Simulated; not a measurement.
# O8In4Ca2, PBE: a self-consistent calculation at fixed positions

Program: an electronic-structure code (development build), plane waves with its own PAW datasets. The cell is a known structure type with other elements put in, then strained and with its atoms displaced. It was generated, and needn't be a real material.

## Input

Lengths are in Å, energies in eV and positions fractional. Keys for the starting density, mixing and convergence are left out.

```yaml
crystal:
  lattice:
    - [6.150088, -0.00344, 0.068989]
    - [-0.00233, 4.242689, 0.027179]
    - [-1.452554, 0.050829, 7.673769]
  atoms:
    - { symbol: O, position: [0.642244, 0.24791, 0.076472] }
    - { symbol: O, position: [0.36134, 0.746217, 0.929395] }
    - { symbol: O, position: [0.139188, 0.248846, 0.07885] }
    - { symbol: O, position: [0.871831, 0.753923, 0.928511] }
    - { symbol: In, position: [0.347905, 0.245885, 0.887052] }
    - { symbol: In, position: [0.65205, 0.751862, 0.110907] }
    - { symbol: Ca, position: [0.732459, 0.246351, 0.425666] }
    - { symbol: Ca, position: [0.268306, 0.758114, 0.571433] }
    - { symbol: O, position: [0.543934, 0.251195, 0.701816] }
    - { symbol: O, position: [0.448105, 0.755279, 0.302217] }
    - { symbol: O, position: [0.06071, 0.262078, 0.695359] }
    - { symbol: O, position: [0.947571, 0.76034, 0.307059] }
    - { symbol: In, position: [0.84772, 0.246367, 0.874982] }
    - { symbol: In, position: [0.159081, 0.738929, 0.130303] }
kpoints:
  mp_grid: { grid: [3, 4, 3], shift: [0.0, 0.0, 0.0] }
magnetization:
  spin_polarized: false
scf:
  occupations: { method: fermi_dirac }
  lower_state_search: "off"
hamiltonian:
  pseudopotentials: { kind: paw }
  xc: pbe
basis:
  ecutwfc: 420
```

## Result

- Free energy: -30569.2757 eV per cell, -2183.5197 eV per atom (its zero depends on the PAW datasets)
- Energy extrapolated to zero smearing: -30569.2757 eV per cell
- Valence electrons: 120
- k-points at the start of the run: 19
- Spin: not polarised

Electrons near each atom are the smooth valence density's integral over a sphere (radii in Å: O 0.95, In 1.40, Ca 1.40). The spheres may overlap, only waves up to 11 Å⁻¹ are summed, and the values aren't ionic charges.

| Atom | Electrons |
|---|---|
| O 1 | 5.77 |
| O 2 | 5.78 |
| O 3 | 5.74 |
| O 4 | 5.74 |
| In 5 | 12.00 |
| In 6 | 11.95 |
| Ca 7 | 8.29 |
| Ca 8 | 8.30 |
| O 9 | 5.67 |
| O 10 | 5.68 |
| O 11 | 5.66 |
| O 12 | 5.66 |
| In 13 | 11.84 |
| In 14 | 11.95 |

Long-wave Fourier components of the smooth valence density, as the integral over the cell of the density times exp(-iG·r), in electrons:

| h k l | d, Å | Re | Im |
|---|---|---|---|
| 0 0 1 | 7.689 | 31.4 | -0.66 |
| 1 0 0 | 6.056 | -2.03 | -1.01 |
| 1 0 -1 | 5.222 | -5.47 | 0.28 |
| 1 0 1 | 4.398 | 5.99 | 0.12 |
| 0 1 0 | 4.242 | 0.62 | -0.02 |
| 0 0 2 | 3.845 | 6.25 | 0.03 |
| 0 1 1 | 3.735 | 28.0 | -0.40 |
| 0 1 -1 | 3.694 | -28.6 | -0.03 |
| 1 0 -2 | 3.538 | 8.65 | 0.37 |
| 1 1 0 | 3.477 | 11.9 | 0.75 |
| 1 -1 0 | 3.473 | -12.8 | 0.76 |
| 1 -1 -1 | 3.305 | 11.1 | 0.12 |
| 1 1 -1 | 3.280 | -12.0 | 1.35 |
| 1 1 1 | 3.066 | -9.51 | -0.41 |

This state isn't known to be the ground state.
